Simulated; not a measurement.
# Mg4Pt2Si2, r2SCAN: a self-consistent calculation at fixed positions

Program: an electronic-structure code (development build), plane waves with its own PAW datasets. The cell matches entry 9007784 of the Crystallography Open Database, at 1.026 times its volume per atom.

## Input

Lengths are in Å, energies in eV and positions fractional. Keys for the starting density, mixing and convergence are left out.

```yaml
crystal:
  lattice:
    - [2.145186, 3.71557, 0.0]
    - [-2.145186, 3.71557, 0.0]
    - [0.0, 0.0, 8.615036]
  atoms:
    - { symbol: Mg, position: [0.33333, 0.33334, 0.5782] }
    - { symbol: Mg, position: [0.66666, 0.66667, 0.0782] }
    - { symbol: Mg, position: [0.33333, 0.33334, 0.9218] }
    - { symbol: Mg, position: [0.66667, 0.66667, 0.4218] }
    - { symbol: Pt, position: [0.33333, 0.33334, 0.25] }
    - { symbol: Pt, position: [0.66666, 0.66667, 0.75] }
    - { symbol: Si, position: [0.0, 0.0, 0.25] }
    - { symbol: Si, position: [0.0, 0.0, 0.75] }
kpoints:
  mp_grid: { grid: [5, 5, 2], shift: [0.0, 0.0, 0.5] }
magnetization:
  spin_polarized: false
scf:
  occupations: { method: fermi_dirac }
  lower_state_search: "off"
hamiltonian:
  pseudopotentials: { kind: paw }
  xc: r2scan
basis:
  ecutwfc: 500
```

## Result

- Free energy: -34062.5545 eV per cell, -4257.8193 eV per atom (its zero depends on the PAW datasets)
- Energy extrapolated to zero smearing: -34062.5131 eV per cell
- Valence electrons: 84
- k-points at the start of the run: 5
- Spin: not polarised

Electrons near each atom are the smooth valence density's integral over a sphere (radii in Å: Mg 1.40, Pt 1.40, Si 1.40). The spheres may overlap, only waves up to 11 Å⁻¹ are summed, and the values aren't ionic charges.

| Atom | Electrons |
|---|---|
| Mg 1 | 9.05 |
| Mg 2 | 9.05 |
| Mg 3 | 9.05 |
| Mg 4 | 9.05 |
| Pt 5 | 17.20 |
| Pt 6 | 17.20 |
| Si 7 | 3.45 |
| Si 8 | 3.45 |

Long-wave Fourier components of the smooth valence density, as its integral over the cell times exp(-iG·r), in electrons:

| h k l | d, Å | Re | Im |
|---|---|---|---|
| 0 0 2 | 4.308 | -14.3 | 0.00 |
| 1 0 0 | 3.716 | -25.0 | 0.00 |
| 0 1 0 | 3.716 | -25.0 | 0.00 |
| 1 1 0 | 3.716 | -25.0 | 0.00 |
| 1 0 1 | 3.412 | -8.81 | 0.00 |
| 1 0 -1 | 3.412 | 8.81 | 0.00 |
| 0 1 1 | 3.412 | -8.81 | 0.00 |
| 0 1 -1 | 3.412 | 8.81 | 0.00 |
| 1 1 1 | 3.412 | 8.81 | 0.00 |
| 1 1 -1 | 3.412 | -8.81 | 0.00 |
| 1 0 2 | 2.813 | 0.87 | 0.00 |
| 1 0 -2 | 2.813 | 0.87 | 0.00 |
| 0 1 2 | 2.813 | 0.87 | 0.00 |
| 0 1 -2 | 2.813 | 0.87 | 0.00 |

This state isn't known to be the ground state.
